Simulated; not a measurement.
# Mg2Se2, PBE: a self-consistent calculation at fixed positions

Program: an electronic-structure code (development build), plane waves with its own PAW datasets. The cell is strained, with displaced atoms. It was generated, and needn't be a real material.

## Input

Lengths are in Å, energies in eV and positions fractional. Keys for the starting density, mixing and convergence are left out.

```yaml
crystal:
  lattice:
    - [-2.693472, 5.397284, 2.680562]
    - [2.728659, -3.7e-05, 2.715822]
    - [2.736157, 2.723751, -0.007535]
  atoms:
    - { symbol: Mg, position: [0.997548, 0.019289, 0.004995] }
    - { symbol: Mg, position: [0.489722, 0.517825, 0.011185] }
    - { symbol: Se, position: [0.269531, 0.732942, 0.489965] }
    - { symbol: Se, position: [0.740425, 0.252371, 0.511474] }
kpoints:
  mp_grid: { grid: [3, 6, 6], shift: [0.0, 0.5, 0.5] }
magnetization:
  spin_polarized: false
scf:
  occupations: { method: fermi_dirac }
  lower_state_search: "off"
hamiltonian:
  pseudopotentials: { kind: paw }
  xc: pbe
basis:
  ecutwfc: 420
```

## Result

- Free energy: -14790.5456 eV per cell, -3697.6364 eV per atom (its zero depends on the PAW datasets)
- Energy extrapolated to zero smearing: -14790.5456 eV per cell
- Valence electrons: 52
- k-points at the start of the run: 54
- Spin: not polarised

Electrons near each atom are the smooth valence density's integral over a sphere (radii in Å: Mg 1.40, Se 1.40). The spheres may overlap, only waves up to 11 Å⁻¹ are summed, and the values aren't ionic charges.

| Atom | Electrons |
|---|---|
| Mg 1 | 8.87 |
| Mg 2 | 9.06 |
| Se 3 | 15.23 |
| Se 4 | 15.20 |

Long-wave Fourier components of the smooth valence density, as its integral over the cell times exp(-iG·r), in electrons:

| h k l | d, Å | Re | Im |
|---|---|---|---|
| 1 0 0 | 6.224 | -2.65 | -0.34 |
| 0 1 1 | 3.291 | 3.00 | 0.34 |
| 1 0 1 | 3.287 | 0.52 | -0.09 |
| 0 1 0 | 3.280 | -1.46 | -0.13 |
| 0 0 1 | 3.151 | -8.20 | -0.64 |
| 1 -1 0 | 3.139 | -8.04 | 4.03 |
| 1 1 1 | 3.139 | -8.29 | -2.10 |
| 2 0 0 | 3.112 | -7.76 | 2.56 |
| 1 -1 -1 | 2.724 | 33.1 | 1.35 |
| 2 0 1 | 2.711 | 33.6 | -0.95 |
| 1 1 0 | 2.711 | 33.8 | -0.73 |
| 1 0 -1 | 2.496 | 3.06 | -0.65 |
| 2 -1 0 | 2.487 | 4.69 | -1.07 |
| 2 1 1 | 2.482 | 0.96 | -0.45 |

This state isn't known to be the ground state.
